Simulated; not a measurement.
# Tb2Mn4, PBE: a self-consistent calculation at fixed positions

Program: an electronic-structure code (development build), plane waves with its own PAW datasets. The cell matches entry 1539314 of the Crystallography Open Database, at 0.981 times its volume per atom.

## Input

Lengths are in Å, energies in eV and positions fractional. Keys for the starting density, mixing and convergence are left out.

```yaml
crystal:
  lattice:
    - [0.0, 3.78603452, 3.78603452]
    - [3.78603452, 0.0, 3.78603452]
    - [3.78603452, 3.78603452, 0.0]
  atoms:
    - { symbol: Tb, position: [0.0, 0.0, 0.0], spin: 6.0 }
    - { symbol: Tb, position: [0.25, 0.25, 0.25], spin: 6.0 }
    - { symbol: Mn, position: [0.625, 0.625, 0.625], spin: 4.5 }
    - { symbol: Mn, position: [0.125, 0.625, 0.625], spin: 4.5 }
    - { symbol: Mn, position: [0.625, 0.625, 0.125], spin: 4.5 }
    - { symbol: Mn, position: [0.625, 0.125, 0.625], spin: 4.5 }
kpoints:
  mp_grid: { grid: [4, 4, 4], shift: [0.0, 0.0, 0.0] }
magnetization:
  spin_polarized: true
scf:
  occupations: { method: fermi_dirac }
hamiltonian:
  pseudopotentials: { kind: paw }
  xc: pbe
basis:
  ecutwfc: 420
```

## Result

- Free energy: -35482.4206 eV per cell, -5913.7368 eV per atom (its zero depends on the PAW datasets)
- Energy extrapolated to zero smearing: -35482.1538 eV per cell
- Valence electrons: 98
- k-points at the start of the run: 36 (the crystal's symmetry wasn't imposed)
- Spin: collinear
- Total spin moment of the cell: about 11.9 μB

Electrons near each atom are the smooth valence density's integral over a sphere (radii in Å: Tb 1.40, Mn 1.40). The spheres may overlap, only waves up to 11 Å⁻¹ are summed, and the values aren't ionic charges. The spin moments are the program's own, from other spheres that don't overlap.

| Atom | Electrons | Spin moment, μB |
|---|---|---|
| Tb 1 | 16.87 | 5.97 |
| Tb 2 | 16.87 | 5.97 |
| Mn 3 | 14.42 | 2.72 |
| Mn 4 | 14.42 | 2.72 |
| Mn 5 | 14.41 | -2.82 |
| Mn 6 | 14.42 | -2.80 |

Long-wave Fourier components of the smooth valence density, as its integral over the cell times exp(-iG·r), in electrons:

| h k l | d, Å | Re | Im |
|---|---|---|---|
| 0 0 1 | 4.372 | -3.06 | 3.06 |
| 0 1 0 | 4.372 | -3.06 | 3.06 |
| 1 0 0 | 4.372 | -3.05 | 3.05 |
| 1 1 1 | 4.372 | -3.05 | -3.05 |
| 0 1 -1 | 2.677 | 20.9 | 0.00 |
| 1 0 -1 | 2.677 | 20.9 | 0.00 |
| 1 1 2 | 2.677 | 20.9 | 0.00 |
| 1 2 1 | 2.677 | 20.9 | 0.00 |
| 1 -1 0 | 2.677 | 20.9 | 0.00 |
| 2 1 1 | 2.677 | 20.9 | 0.00 |
| 0 1 2 | 2.283 | 20.9 | 20.9 |
| 0 2 1 | 2.283 | 20.9 | 20.9 |
| 1 0 2 | 2.283 | 20.9 | 20.9 |
| 1 1 -1 | 2.283 | 20.9 | -20.9 |

This state isn't known to be the ground state. An open f shell has many self-consistent states, and a run often ends in a higher one.
